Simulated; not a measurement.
# Ce3Si4Ti4, PBE +U: a self-consistent calculation at fixed positions

Program: an electronic-structure code (development build), plane waves with its own PAW datasets. The cell is a known structure type with other elements put in, then strained and with its atoms displaced. It was generated, and needn't be a real material.

## Input

Lengths are in Å, energies in eV and positions fractional. Keys for the starting density, mixing and convergence are left out.

```yaml
crystal:
  lattice:
    - [0.067194, 7.074356, 0.161582]
    - [4.481825, 0.043639, 0.048668]
    - [2.193681, 3.384713, -7.578459]
  atoms:
    - { symbol: Ce, position: [0.996581, 0.950112, 0.00482], spin: 1.0 }
    - { symbol: Ce, position: [0.360106, 0.879705, 0.271941], spin: 1.0 }
    - { symbol: Ce, position: [0.636218, 0.153289, 0.703413], spin: 1.0 }
    - { symbol: Si, position: [0.678406, 0.509704, 0.990421] }
    - { symbol: Si, position: [0.325842, 0.512814, 0.987224] }
    - { symbol: Si, position: [0.219361, 0.188442, 0.576374] }
    - { symbol: Si, position: [0.803994, 0.812414, 0.422857] }
    - { symbol: Ti, position: [0.643132, 0.33345, 0.348509], spin: 1.0 }
    - { symbol: Ti, position: [0.013996, 0.300208, 0.362202], spin: 1.0 }
    - { symbol: Ti, position: [0.384667, 0.637613, 0.652414], spin: 1.0 }
    - { symbol: Ti, position: [0.979332, 0.687176, 0.659532], spin: 1.0 }
kpoints:
  mp_grid: { grid: [3, 4, 3], shift: [0.5, 0.5, 0.0] }
magnetization:
  spin_polarized: true
scf:
  occupations: { method: fermi_dirac }
hamiltonian:
  pseudopotentials: { kind: paw }
  xc: pbe
  hubbard:
    sites:
      - { species: Ce, l: f, u_eff: 2.77 }
      - { species: Ti, l: d, u_eff: 2.46 }
    projectors: all-electron-ortho-atomic
basis:
  ecutwfc: 420
```

## Result

- Free energy: -32262.0513 eV per cell, -2932.9138 eV per atom (its zero depends on the PAW datasets)
- Energy extrapolated to zero smearing: -32261.9182 eV per cell
- Valence electrons: 100
- k-points at the start of the run: 18
- Spin: collinear
- Total spin moment of the cell: about 12.2 μB

Electrons near each atom are the smooth valence density's integral over a sphere (radii in Å: Ce 1.40, Si 1.40, Ti 1.40). The spheres may overlap, only waves up to 11 Å⁻¹ are summed, and the values aren't ionic charges. The spin moments are the program's own, from other spheres that don't overlap.

| Atom | Electrons | Spin moment, μB |
|---|---|---|
| Ce 1 | 9.26 | 1.04 |
| Ce 2 | 9.38 | 1.24 |
| Ce 3 | 9.49 | 1.21 |
| Si 4 | 3.22 | -0.04 |
| Si 5 | 3.25 | -0.04 |
| Si 6 | 3.43 | -0.10 |
| Si 7 | 3.53 | -0.09 |
| Ti 8 | 10.87 | 1.46 |
| Ti 9 | 10.91 | 1.33 |
| Ti 10 | 10.89 | 1.44 |
| Ti 11 | 10.80 | 1.39 |

Long-wave Fourier components of the smooth valence density, as its integral over the cell times exp(-iG·r), in electrons:

| h k l | d, Å | Re | Im |
|---|---|---|---|
| 0 0 1 | 7.676 | -19.1 | 0.76 |
| 1 0 0 | 6.533 | 2.53 | 1.71 |
| 1 0 1 | 6.313 | 3.11 | -2.59 |
| 0 1 0 | 4.325 | -3.20 | 0.33 |
| 0 1 1 | 4.277 | -4.47 | 1.59 |
| 1 0 -1 | 4.237 | 2.12 | -0.57 |
| 1 0 2 | 4.059 | 3.31 | 2.94 |
| 0 0 2 | 3.838 | -9.85 | -0.91 |
| 1 1 1 | 3.816 | -17.0 | 1.86 |
| 1 -1 0 | 3.753 | -8.71 | -2.76 |
| 2 0 1 | 3.534 | -6.29 | 3.26 |
| 1 1 0 | 3.476 | 14.9 | 1.44 |
| 0 1 -1 | 3.406 | 21.5 | 7.30 |
| 1 -1 -1 | 3.380 | 10.4 | -4.18 |

This state isn't known to be the ground state. An open f shell has many self-consistent states, and a run often ends in a higher one.
